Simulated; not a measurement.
# SnMn3N, r2SCAN0: a self-consistent calculation at fixed positions

Program: an electronic-structure code (development build), plane waves with its own PAW datasets. The cell is strained, with displaced atoms. It was generated, and needn't be a real material.

## Input

Lengths are in Å, energies in eV and positions fractional. Keys for the starting density, mixing and convergence are left out.

```yaml
crystal:
  lattice:
    - [3.872802, -0.063659, 0.097304]
    - [-0.063659, 3.974124, 0.026407]
    - [0.097304, 0.026407, 3.947664]
  atoms:
    - { symbol: Sn, position: [0.967648, 0.034731, 0.029698], spin: 0.0 }
    - { symbol: Mn, position: [0.956578, 0.515102, 0.464267], spin: 4.5 }
    - { symbol: Mn, position: [0.480742, 0.019199, 0.496303], spin: 4.5 }
    - { symbol: Mn, position: [0.469809, 0.488719, 0.00689], spin: 4.5 }
    - { symbol: "N", position: [0.470326, 0.50346, 0.507766], spin: 0.0 }
kpoints:
  mp_grid: { grid: [3, 3, 3], shift: [0, 0, 0] }
magnetization:
  spin_polarized: true
scf:
  occupations: { method: fermi_dirac }
hamiltonian:
  pseudopotentials: { kind: paw }
  xc: r2scan0
basis:
  ecutwfc: 500
```

## Result

The hybrid ran on the mesh above. Its free energy and density were then corrected to a 5×5×5 mesh, by adding the change that an r2SCAN run showed between the two meshes.

- Free energy: -18130.5236 eV per cell, -3626.1047 eV per atom (its zero depends on the PAW datasets)
- Valence electrons: 64
- k-points at the start of the run: 14
- Spin: collinear
- Total spin moment of the cell: about 3.7 μB

Electrons near each atom are the smooth valence density's integral over a sphere (radii in Å: Sn 1.40, Mn 1.40, N 1.02). The spheres may overlap, only waves up to 11 Å⁻¹ are summed, and the values aren't ionic charges. The spin moments are the program's own, from other spheres that don't overlap.

| Atom | Electrons | Spin moment, μB |
|---|---|---|
| Sn 1 | 12.77 | -0.06 |
| Mn 2 | 15.07 | 3.21 |
| Mn 3 | 14.95 | -3.34 |
| Mn 4 | 14.95 | 3.38 |
| N 5 | 5.27 | -0.03 |

Long-wave Fourier components of the smooth valence density, as its integral over the cell times exp(-iG·r), in electrons:

| h k l | d, Å | Re | Im |
|---|---|---|---|
| 0 1 0 | 3.972 | -6.12 | -3.28 |
| 0 0 1 | 3.944 | -5.79 | -5.16 |
| 1 0 0 | 3.868 | -6.18 | 0.80 |
| 1 0 1 | 2.833 | 2.23 | -4.27 |
| 0 1 1 | 2.819 | 0.34 | -1.25 |
| 1 -1 0 | 2.818 | 1.15 | -0.97 |
| 0 1 -1 | 2.779 | 0.61 | -3.00 |
| 1 1 0 | 2.727 | 0.67 | 1.22 |
| 1 0 -1 | 2.695 | 0.42 | 1.80 |
| 1 -1 1 | 2.322 | 27.6 | 8.79 |
| 1 1 1 | 2.292 | 28.2 | 3.90 |
| 1 -1 -1 | 2.265 | 27.5 | 7.20 |
| 1 1 -1 | 2.197 | 27.6 | 2.36 |
| 0 2 0 | 1.986 | 28.9 | -4.42 |

This state isn't known to be the ground state.
